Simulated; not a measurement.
# Li2S, a composed functional: a self-consistent calculation at fixed positions

Program: an electronic-structure code (development build), plane waves with its own PAW datasets. The cell is strained, with displaced atoms. It was generated, and needn't be a real material.

## Input

Lengths are in Å, energies in eV and positions fractional. Keys for the starting density, mixing and convergence are left out.

```yaml
crystal:
  lattice:
    - [0.036075, 2.829058, 2.733032]
    - [2.748147, 0.030899, 2.738209]
    - [2.756241, 2.842329, 0.022805]
  atoms:
    - { symbol: Li, position: [0.246208, 0.281778, 0.232093] }
    - { symbol: Li, position: [0.76434, 0.783063, 0.727782] }
    - { symbol: S, position: [0.991152, 0.044868, 0.974216] }
kpoints:
  mp_grid: { grid: [3, 3, 3], shift: [0, 0, 0] }
magnetization:
  spin_polarized: false
scf:
  occupations: { method: gaussian, width: 0.1746 }
hamiltonian:
  pseudopotentials: { kind: paw }
  xc:
    exchange: pbe
    correlation: pbe
    exx: { coeff: 0.263, omega: 0.338 }
basis:
  ecutwfc: 420
```

## Result

The hybrid ran on the mesh above. Its free energy and density were then corrected to a 6×6×6 mesh, by adding the change that a PBE run showed between the two meshes.

- Free energy: -1316.2911 eV per cell, -438.7637 eV per atom (its zero depends on the PAW datasets)
- Valence electrons: 12
- k-points at the start of the run: 14
- Spin: not polarised

Electrons near each atom are the smooth valence density's integral over a sphere (radii in Å: Li 1.40, S 1.32). The spheres may overlap, only waves up to 11 Å⁻¹ are summed, and the values aren't ionic charges.

| Atom | Electrons |
|---|---|
| Li 1 | 3.09 |
| Li 2 | 3.09 |
| S 3 | 5.49 |

Long-wave Fourier components of the smooth valence density, as its integral over the cell times exp(-iG·r), in electrons:

| h k l | d, Å | Re | Im |
|---|---|---|---|
| 1 1 1 | 3.220 | 2.88 | -0.17 |
| 0 0 1 | 3.184 | 2.92 | 0.48 |
| 0 1 0 | 3.173 | 2.89 | -0.84 |
| 1 0 0 | 3.164 | 3.19 | 0.17 |
| 1 0 1 | 2.820 | -1.24 | 0.19 |
| 0 1 1 | 2.734 | -1.32 | 0.01 |
| 1 1 0 | 2.724 | -1.28 | 0.33 |
| 1 1 2 | 1.979 | 3.68 | 0.12 |
| 2 1 1 | 1.965 | 3.60 | -0.43 |
| 0 1 -1 | 1.953 | 3.39 | -1.24 |
| 1 -1 0 | 1.948 | 3.52 | 0.72 |
| 1 2 1 | 1.940 | 3.39 | -1.12 |
| 1 0 -1 | 1.920 | 3.48 | -0.53 |
| 2 1 2 | 1.702 | 0.42 | 0.03 |

This state isn't known to be the ground state.
